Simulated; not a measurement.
# RhS2, r2SCAN: a self-consistent calculation at fixed positions

Program: an electronic-structure code (development build), plane waves with its own PAW datasets. The cell is a known structure type with other elements put in, at an estimated volume. It was generated, and needn't be a real material.

## Input

Lengths are in Å, energies in eV and positions fractional. Keys for the starting density, mixing and convergence are left out.

```yaml
crystal:
  lattice:
    - [3.440381, 0.0, 0.0]
    - [-1.720191, 2.979458, 0.0]
    - [0.0, 0.0, 4.764009]
  atoms:
    - { symbol: Rh, position: [0.0, 0.0, 0.0] }
    - { symbol: S, position: [0.3333, 0.6667, 0.25] }
    - { symbol: S, position: [0.6667, 0.3333, 0.75] }
kpoints:
  mp_grid: { grid: [6, 6, 4], shift: [0.0, 0.0, 0.0] }
magnetization:
  spin_polarized: false
scf:
  occupations: { method: fermi_dirac, width: 0.0319 }
  lower_state_search: "off"
hamiltonian:
  pseudopotentials: { kind: paw }
  xc: r2scan
basis:
  ecutwfc: 500
```

## Result

- Free energy: -8228.1007 eV per cell, -2742.7002 eV per atom (its zero depends on the PAW datasets)
- Energy extrapolated to zero smearing: -8228.0965 eV per cell
- Valence electrons: 29
- k-points at the start of the run: 47
- Spin: not polarised

Electrons near each atom are the smooth valence density's integral over a sphere (radii in Å: Rh 1.40, S 1.32). The spheres may overlap, only waves up to 11 Å⁻¹ are summed, and the values aren't ionic charges.

| Atom | Electrons |
|---|---|
| Rh 1 | 16.78 |
| S 2 | 5.48 |
| S 3 | 5.48 |

Long-wave Fourier components of the smooth valence density, as the integral over the cell of the density times exp(-iG·r), in electrons:

| h k l | d, Å | Re | Im |
|---|---|---|---|
| 0 0 1 | 4.764 | 13.9 | 0.00 |
| 1 -1 0 | 2.979 | 8.09 | 0.00 |
| 0 1 0 | 2.979 | 8.09 | 0.00 |
| 1 0 0 | 2.979 | 8.09 | 0.00 |
| 1 -1 1 | 2.526 | 12.1 | 0.00 |
| 1 -1 -1 | 2.526 | 5.91 | 0.00 |
| 0 1 1 | 2.526 | 12.1 | 0.00 |
| 0 1 -1 | 2.526 | 5.91 | 0.00 |
| 1 0 1 | 2.526 | 5.91 | 0.00 |
| 1 0 -1 | 2.526 | 12.1 | 0.00 |
| 0 0 2 | 2.382 | 5.41 | 0.00 |
| 1 -1 2 | 1.861 | 6.45 | 0.00 |
| 1 -1 -2 | 1.861 | 6.40 | 0.00 |
| 0 1 2 | 1.861 | 6.45 | 0.00 |

This state isn't known to be the ground state.
